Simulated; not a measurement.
# Sn2S2Ni3, r2SCAN +U: a self-consistent calculation at fixed positions

Program: an electronic-structure code (development build), plane waves with its own PAW datasets. The cell is strained, with displaced atoms. It was generated, and needn't be a real material.

## Input

Lengths are in Å, energies in eV and positions fractional. Keys for the starting density, mixing and convergence are left out.

```yaml
crystal:
  lattice:
    - [5.638655, -0.03297, -0.065182]
    - [2.732431, 4.80576, -0.006781]
    - [2.698054, 1.592639, 4.476971]
  atoms:
    - { symbol: Sn, position: [0.515316, 0.536395, 0.423439] }
    - { symbol: S, position: [0.211126, 0.228605, 0.186788] }
    - { symbol: S, position: [0.839378, 0.731557, 0.744788] }
    - { symbol: Sn, position: [0.026613, 0.942078, 0.010851] }
    - { symbol: Ni, position: [0.028277, 0.521873, 0.473679] }
    - { symbol: Ni, position: [0.511434, 0.022629, 0.466732] }
    - { symbol: Ni, position: [0.535483, 0.484572, 0.938461] }
kpoints:
  mp_grid: { grid: [4, 4, 4], shift: [0.5, 0.5, 0.5] }
magnetization:
  spin_polarized: true
scf:
  occupations: { method: fermi_dirac }
hamiltonian:
  pseudopotentials: { kind: paw }
  xc: r2scan
  hubbard:
    projectors: all-electron-ortho-atomic
    sites: [{ species: Ni, l: d, u_eff: 1.51 }]
basis:
  ecutwfc: 500
```

## Result

- Free energy: -31424.2422 eV per cell, -4489.1775 eV per atom (its zero depends on the PAW datasets)
- Energy extrapolated to zero smearing: -31424.1985 eV per cell
- Valence electrons: 94
- k-points at the start of the run: 32
- Spin: collinear
- Total spin moment of the cell: about 0.1 μB

Electrons near each atom are the smooth valence density's integral over a sphere (radii in Å: Sn 1.40, S 1.32, Ni 1.38). The spheres may overlap, only waves up to 11 Å⁻¹ are summed, and the values aren't ionic charges. The spin moments are the program's own, from other spheres that don't overlap.

| Atom | Electrons | Spin moment, μB |
|---|---|---|
| Sn 1 | 12.12 | 0.00 |
| S 2 | 5.36 | 0.00 |
| S 3 | 5.76 | 0.00 |
| Sn 4 | 12.16 | 0.00 |
| Ni 5 | 18.29 | 0.00 |
| Ni 6 | 17.61 | 0.40 |
| Ni 7 | 17.75 | -0.23 |

Long-wave Fourier components of the smooth valence density, as the integral over the cell of the density times exp(-iG·r), in electrons:

| h k l | d, Å | Re | Im |
|---|---|---|---|
| 1 0 0 | 4.665 | -12.5 | 0.55 |
| 0 1 0 | 4.533 | -16.0 | 4.57 |
| 1 1 1 | 4.501 | 42.0 | 0.49 |
| 0 0 1 | 4.500 | -13.7 | -5.20 |
| 1 1 0 | 3.966 | -1.96 | 5.08 |
| 0 1 1 | 3.933 | -1.27 | -4.76 |
| 1 0 1 | 3.917 | -2.58 | 0.81 |
| 1 0 -1 | 2.823 | 7.61 | 1.78 |
| 1 -1 0 | 2.821 | 4.42 | -8.63 |
| 2 1 1 | 2.817 | 3.94 | -3.55 |
| 1 2 1 | 2.764 | 5.72 | 1.52 |
| 0 1 -1 | 2.758 | 4.52 | 2.12 |
| 1 1 2 | 2.732 | 0.88 | 11.0 |
| 2 1 0 | 2.423 | -12.3 | 9.84 |

This state isn't known to be the ground state.
